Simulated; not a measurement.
# Ti2Na2Se2, r2SCAN: a self-consistent calculation at fixed positions

Program: an electronic-structure code (development build), plane waves with its own PAW datasets. The cell is a known structure type with other elements put in, then strained and with its atoms displaced. It was generated, and needn't be a real material.

## Input

Lengths are in Å, energies in eV and positions fractional. Keys for the starting density, mixing and convergence are left out.

```yaml
crystal:
  lattice:
    - [4.205247, 0.028806, -0.028536]
    - [0.028806, 4.17284, -0.01406]
    - [-0.046322, -0.022823, 6.83694]
  atoms:
    - { symbol: Ti, position: [0.781122, 0.270809, 0.484204] }
    - { symbol: Ti, position: [0.21803, 0.744812, 0.493186] }
    - { symbol: Na, position: [0.242076, 0.243398, 0.162126] }
    - { symbol: Na, position: [0.729691, 0.794854, 0.857008] }
    - { symbol: Se, position: [0.216149, 0.259031, 0.724595] }
    - { symbol: Se, position: [0.751893, 0.762854, 0.250499] }
kpoints:
  mp_grid: { grid: [4, 4, 3], shift: [0.0, 0.5, 0.5] }
magnetization:
  spin_polarized: false
scf:
  occupations: { method: gaussian, width: 0.2246 }
  lower_state_search: "off"
hamiltonian:
  pseudopotentials: { kind: paw }
  xc: r2scan
basis:
  ecutwfc: 500
```

## Result

- Free energy: -18946.7254 eV per cell, -3157.7876 eV per atom (its zero depends on the PAW datasets)
- Energy extrapolated to zero smearing: -18946.6655 eV per cell
- Valence electrons: 74
- k-points at the start of the run: 24
- Spin: not polarised

Electrons near each atom are the smooth valence density's integral over a sphere (radii in Å: Ti 1.40, Na 1.40, Se 1.40). The spheres may overlap, only waves up to 11 Å⁻¹ are summed, and the values aren't ionic charges.

| Atom | Electrons |
|---|---|
| Ti 1 | 11.01 |
| Ti 2 | 10.98 |
| Na 3 | 8.39 |
| Na 4 | 8.37 |
| Se 5 | 15.25 |
| Se 6 | 15.25 |

Long-wave Fourier components of the smooth valence density, as its integral over the cell times exp(-iG·r), in electrons:

| h k l | d, Å | Re | Im |
|---|---|---|---|
| 0 0 1 | 6.836 | -14.4 | -2.28 |
| 1 0 0 | 4.205 | 5.99 | 0.25 |
| 0 1 0 | 4.173 | 1.19 | -0.24 |
| 1 0 -1 | 3.603 | -16.8 | 1.42 |
| 0 1 -1 | 3.572 | -9.19 | 2.55 |
| 1 0 1 | 3.560 | 8.44 | 3.66 |
| 0 1 1 | 3.551 | 14.8 | 2.08 |
| 0 0 2 | 3.418 | -11.7 | -0.76 |
| 1 1 0 | 2.982 | -21.0 | -0.93 |
| 1 -1 0 | 2.942 | 19.8 | 5.60 |
| 1 1 -1 | 2.748 | -19.8 | 1.39 |
| 1 1 1 | 2.719 | -17.3 | 0.93 |
| 1 -1 -1 | 2.707 | 22.6 | 2.23 |
| 1 -1 1 | 2.697 | 14.6 | 1.47 |

This state isn't known to be the ground state.
